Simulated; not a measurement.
# In8Pt2Yb2, a composed functional +U: a self-consistent calculation at fixed positions

Program: an electronic-structure code (development build), plane waves with its own PAW datasets. The cell is a slab in vacuum. It was generated, and needn't be a real material.

## Input

Lengths are in Å, energies in eV and positions fractional. Keys for the starting density, mixing and convergence are left out.

```yaml
crystal:
  lattice:
    - [15.338259, 0.0, 0.0]
    - [0.61509, -8.362238, 0.0]
    - [0.0, 0.0, 13.631406]
  atoms:
    - { symbol: In, position: [0.477438, 0.984279, 0.012356] }
    - { symbol: In, position: [0.260937, 0.017094, 0.07718] }
    - { symbol: Pt, position: [0.379267, 0.499636, 0.123639] }
    - { symbol: Pt, position: [0.112482, 0.550504, 0.033096] }
    - { symbol: In, position: [0.988312, 0.40749, 0.104932] }
    - { symbol: In, position: [0.710746, 0.626902, 0.013547] }
    - { symbol: In, position: [0.513944, 0.63163, 0.052118] }
    - { symbol: In, position: [0.25127, 0.391768, 0.022045] }
    - { symbol: Yb, position: [0.868063, 0.755345, 0.072565] }
    - { symbol: Yb, position: [0.623252, 0.32275, 0.066143] }
    - { symbol: In, position: [0.865761, 0.139013, 0.032235] }
    - { symbol: In, position: [0.649631, 0.929938, 0.12559] }
kpoints:
  mp_grid: { grid: [2, 2, 1], shift: [0.5, 0.5, 0.0] }
magnetization:
  spin_polarized: false
scf:
  occupations: { method: fermi_dirac, width: 0.0646 }
hamiltonian:
  pseudopotentials: { kind: paw }
  xc:
    exchange: { pbe: { weight: 1.0, kappa: 0.624, mu: 0.1306 } }
    correlation: { pbe: { weight: 1.0, beta: 0.0553 } }
  hubbard:
    projectors: all-electron-ortho-atomic
    sites: [{ species: Yb, l: f, u_eff: 6.64 }]
basis:
  ecutwfc: 420
```

## Result

- Free energy: -96315.2835 eV per cell, -8026.2736 eV per atom (its zero depends on the PAW datasets)
- Energy extrapolated to zero smearing: -96315.2233 eV per cell
- Valence electrons: 188
- k-points at the start of the run: 2
- Spin: not polarised

Electrons near each atom are the smooth valence density's integral over a sphere (radii in Å: In 1.40, Pt 1.40, Yb 1.40). The spheres may overlap, only waves up to 11 Å⁻¹ are summed, and the values aren't ionic charges.

| Atom | Electrons |
|---|---|
| In 1 | 11.31 |
| In 2 | 11.22 |
| Pt 3 | 16.80 |
| Pt 4 | 16.94 |
| In 5 | 11.42 |
| In 6 | 11.47 |
| In 7 | 11.47 |
| In 8 | 11.54 |
| Yb 9 | 22.04 |
| Yb 10 | 22.02 |
| In 11 | 11.28 |
| In 12 | 11.34 |

Eigenvalues of the Hubbard occupation matrices (for one spin):

- Yb 9 4f: 1.00 1.00 1.00 1.00 1.00 1.00 1.00
- Yb 10 4f: 1.00 1.00 1.00 1.00 1.00 1.00 1.00

Long-wave Fourier components of the smooth valence density, as its integral over the cell times exp(-iG·r), in electrons:

| h k l | d, Å | Re | Im |
|---|---|---|---|
| 1 0 0 | 15.297 | -16.0 | 17.0 |
| 0 0 1 | 13.631 | 164 | -68.5 |
| 1 0 1 | 10.177 | -5.62 | 22.8 |
| 1 0 -1 | 10.177 | -18.7 | 7.87 |
| 0 1 0 | 8.362 | -35.8 | 6.77 |
| 2 0 0 | 7.649 | -2.13 | -0.33 |
| 1 1 0 | 7.575 | -19.2 | 22.3 |
| 0 1 1 | 7.128 | -28.6 | 19.2 |
| 0 1 -1 | 7.128 | -33.7 | -7.91 |
| 1 -1 0 | 7.121 | 7.33 | 10.0 |
| 0 0 2 | 6.816 | 106 | -107 |
| 2 0 1 | 6.670 | 1.59 | -3.83 |
| 2 0 -1 | 6.670 | -7.01 | -0.97 |
| 1 1 1 | 6.621 | -5.34 | 21.2 |

This state isn't known to be the ground state.
